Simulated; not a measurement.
# Mn2Au2Sb2, a composed functional: a self-consistent calculation at fixed positions

Program: an electronic-structure code (development build), plane waves with its own PAW datasets. The cell is strained, with displaced atoms. It was generated, and needn't be a real material.

## Input

Lengths are in Å, energies in eV and positions fractional. Keys for the starting density, mixing and convergence are left out.

```yaml
crystal:
  lattice:
    - [-3.269273, -0.052785, 3.279724]
    - [3.252954, -0.010665, 3.263405]
    - [0.042121, 6.487912, -0.06345]
  atoms:
    - { symbol: Mn, position: [0.993317, 0.968232, 0.530309], spin: 4.5 }
    - { symbol: Mn, position: [0.441769, 0.483278, 0.983796], spin: -4.5 }
    - { symbol: Au, position: [0.985332, 0.520171, 0.285275] }
    - { symbol: Au, position: [0.56958, 0.975799, 0.755015] }
    - { symbol: Sb, position: [0.973849, 0.967457, 0.98539] }
    - { symbol: Sb, position: [0.487605, 0.572724, 0.482242] }
kpoints:
  mp_grid: { grid: [4, 4, 3], shift: [0, 0, 0] }
magnetization:
  spin_polarized: true
scf:
  occupations: { method: methfessel_paxton, width: 0.0988 }
hamiltonian:
  pseudopotentials: { kind: paw }
  xc: { preset: r2scan0, exx: 0.251 }
basis:
  ecutwfc: 500
```

## Result

- Free energy: -47124.8061 eV per cell, -7854.1344 eV per atom (its zero depends on the PAW datasets)
- Energy extrapolated to zero smearing: -47124.8060 eV per cell
- Valence electrons: 98
- k-points at the start of the run: 26
- Spin: collinear
- Total spin moment of the cell: about 0.0 μB

Electrons near each atom are the smooth valence density's integral over a sphere (radii in Å: Mn 1.40, Au 1.40, Sb 1.40). The spheres may overlap, only waves up to 11 Å⁻¹ are summed, and the values aren't ionic charges. The spin moments are the program's own, from other spheres that don't overlap.

| Atom | Electrons | Spin moment, μB |
|---|---|---|
| Mn 1 | 13.96 | 4.38 |
| Mn 2 | 13.68 | -4.63 |
| Au 3 | 18.03 | 0.03 |
| Au 4 | 18.26 | 0.03 |
| Sb 5 | 13.28 | 0.01 |
| Sb 6 | 13.26 | 0.03 |

Long-wave Fourier components of the smooth valence density, as its integral over the cell times exp(-iG·r), in electrons:

| h k l | d, Å | Re | Im |
|---|---|---|---|
| 0 0 1 | 6.487 | -3.02 | 4.09 |
| 1 0 0 | 4.630 | 2.12 | 4.99 |
| 0 1 0 | 4.608 | 0.75 | 12.9 |
| 1 0 -1 | 3.810 | -0.13 | 20.8 |
| 0 1 -1 | 3.765 | 0.90 | -36.3 |
| 0 1 1 | 3.748 | 0.15 | 23.7 |
| 1 0 1 | 3.728 | -9.32 | -24.9 |
| 1 1 0 | 3.271 | 13.1 | 11.4 |
| 1 -1 0 | 3.261 | 15.9 | 9.76 |
| 0 0 2 | 3.243 | 15.2 | 8.14 |
| 1 1 -1 | 2.944 | 5.98 | 5.60 |
| 1 -1 -1 | 2.929 | 11.5 | -4.11 |
| 1 -1 1 | 2.898 | -4.94 | 4.50 |
| 1 1 1 | 2.898 | -2.85 | 11.2 |

This state isn't known to be the ground state.
